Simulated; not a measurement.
# Ag4Hg2Se4, a composed functional: a self-consistent calculation at fixed positions

Program: an electronic-structure code (development build), plane waves with its own PAW datasets. The cell is a known structure type with other elements put in, then strained and with its atoms displaced. It was generated, and needn't be a real material.

## Input

Lengths are in Å, energies in eV and positions fractional. Keys for the starting density, mixing and convergence are left out.

```yaml
crystal:
  lattice:
    - [4.10756, -0.00356, -0.000515]
    - [-0.007054, 8.149193, -0.008676]
    - [-1.970822, -0.00511, 6.407119]
  atoms:
    - { symbol: Ag, position: [0.629149, 0.149518, 0.397415] }
    - { symbol: Ag, position: [0.34062, 0.653464, 0.11098] }
    - { symbol: Ag, position: [0.381983, 0.861403, 0.589714] }
    - { symbol: Ag, position: [0.64971, 0.330511, 0.900887] }
    - { symbol: Hg, position: [0.04057, 0.00533, 0.010137] }
    - { symbol: Hg, position: [0.96291, 0.509682, 0.521363] }
    - { symbol: Se, position: [0.170384, 0.373615, 0.221179] }
    - { symbol: Se, position: [0.783012, 0.889357, 0.271353] }
    - { symbol: Se, position: [0.813308, 0.648127, 0.804834] }
    - { symbol: Se, position: [0.176204, 0.092231, 0.737325] }
kpoints:
  mp_grid: { grid: [5, 3, 3], shift: [0.5, 0.5, 0.0] }
magnetization:
  spin_polarized: false
scf:
  occupations: { method: cold, width: 0.2207 }
  lower_state_search: "off"
hamiltonian:
  pseudopotentials: { kind: paw }
  xc: { exchange: { slater: 0.86, pbe: 0.14 }, correlation: lda }
basis:
  ecutwfc: 420
```

## Result

- Free energy: -78690.9217 eV per cell, -7869.0922 eV per atom (its zero depends on the PAW datasets)
- Energy extrapolated to zero smearing: -78690.9217 eV per cell
- Valence electrons: 180
- k-points at the start of the run: 23
- Spin: not polarised

Electrons near each atom are the smooth valence density's integral over a sphere (radii in Å: Ag 1.40, Hg 1.40, Se 1.40). The spheres may overlap, only waves up to 11 Å⁻¹ are summed, and the values aren't ionic charges.

| Atom | Electrons |
|---|---|
| Ag 1 | 18.10 |
| Ag 2 | 18.10 |
| Ag 3 | 18.13 |
| Ag 4 | 17.99 |
| Hg 5 | 18.91 |
| Hg 6 | 18.58 |
| Se 7 | 15.04 |
| Se 8 | 15.16 |
| Se 9 | 15.12 |
| Se 10 | 15.45 |

Long-wave Fourier components of the smooth valence density, as its integral over the cell times exp(-iG·r), in electrons:

| h k l | d, Å | Re | Im |
|---|---|---|---|
| 0 1 0 | 8.149 | 7.84 | 1.54 |
| 0 0 1 | 6.407 | 3.41 | -1.42 |
| 0 1 -1 | 5.042 | -2.13 | -2.18 |
| 0 1 1 | 5.031 | -5.38 | -0.85 |
| 0 2 0 | 4.075 | 13.5 | -2.33 |
| 1 0 0 | 3.926 | 10.3 | 1.54 |
| 1 0 -1 | 3.897 | 8.26 | -8.96 |
| 1 -1 0 | 3.540 | -9.63 | -4.39 |
| 1 1 0 | 3.534 | 0.56 | -5.25 |
| 1 -1 -1 | 3.517 | -6.84 | -3.05 |
| 1 1 -1 | 3.514 | -1.85 | 0.36 |
| 0 2 -1 | 3.442 | -20.4 | -3.73 |
| 0 2 1 | 3.435 | 8.38 | -2.37 |
| 0 0 2 | 3.203 | 0.03 | -0.47 |

This state isn't known to be the ground state.
